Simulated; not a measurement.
# Zn2Sb2Ca, PBE: a self-consistent calculation at fixed positions

Program: an electronic-structure code (development build), plane waves with its own PAW datasets. The cell is a known structure type with other elements put in, at an estimated volume. It was generated, and needn't be a real material.

## Input

Lengths are in Å, energies in eV and positions fractional. Keys for the starting density, mixing and convergence are left out.

```yaml
crystal:
  lattice:
    - [2.189446, 3.792231, 0.0]
    - [-2.189446, 3.792231, 0.0]
    - [0.0, 0.0, 7.413103]
  atoms:
    - { symbol: Zn, position: [0.3333, 0.3334, 0.6318] }
    - { symbol: Zn, position: [0.6667, 0.6666, 0.3682] }
    - { symbol: Sb, position: [0.3333, 0.3334, 0.2606] }
    - { symbol: Sb, position: [0.6667, 0.6666, 0.7394] }
    - { symbol: Ca, position: [0.0, 0.0, 0.0] }
kpoints:
  mp_grid: { grid: [5, 5, 3], shift: [0.0, 0.0, 0.0] }
magnetization:
  spin_polarized: false
scf:
  occupations: { method: cold, width: 0.0153 }
  lower_state_search: "off"
hamiltonian:
  pseudopotentials: { kind: paw }
  xc: pbe
basis:
  ecutwfc: 420
```

## Result

- Free energy: -21426.0088 eV per cell, -4285.2018 eV per atom (its zero depends on the PAW datasets)
- Energy extrapolated to zero smearing: -21426.0088 eV per cell
- Valence electrons: 64
- k-points at the start of the run: 24
- Spin: not polarised

Electrons near each atom are the smooth valence density's integral over a sphere (radii in Å: Zn 1.40, Sb 1.40, Ca 1.40). The spheres may overlap, only waves up to 11 Å⁻¹ are summed, and the values aren't ionic charges.

| Atom | Electrons |
|---|---|
| Zn 1 | 11.30 |
| Zn 2 | 11.30 |
| Sb 3 | 13.32 |
| Sb 4 | 13.32 |
| Ca 5 | 8.46 |

Long-wave Fourier components of the smooth valence density, as its integral over the cell times exp(-iG·r), in electrons:

| h k l | d, Å | Re | Im |
|---|---|---|---|
| 0 0 1 | 7.413 | -8.12 | 0.00 |
| 0 1 0 | 3.792 | -13.4 | 0.00 |
| 1 1 0 | 3.792 | -13.4 | 0.00 |
| 1 0 0 | 3.792 | -13.4 | 0.00 |
| 0 0 2 | 3.707 | -15.8 | 0.00 |
| 0 1 1 | 3.376 | 7.29 | 0.00 |
| 0 1 -1 | 3.376 | 18.3 | 0.00 |
| 1 1 1 | 3.376 | 18.3 | 0.00 |
| 1 1 -1 | 3.376 | 7.28 | 0.00 |
| 1 0 1 | 3.376 | 7.28 | 0.00 |
| 1 0 -1 | 3.376 | 18.3 | 0.00 |
| 0 1 2 | 2.651 | 1.91 | 0.00 |
| 0 1 -2 | 2.651 | 25.3 | 0.00 |
| 1 1 2 | 2.651 | 25.3 | 0.00 |

This state isn't known to be the ground state.
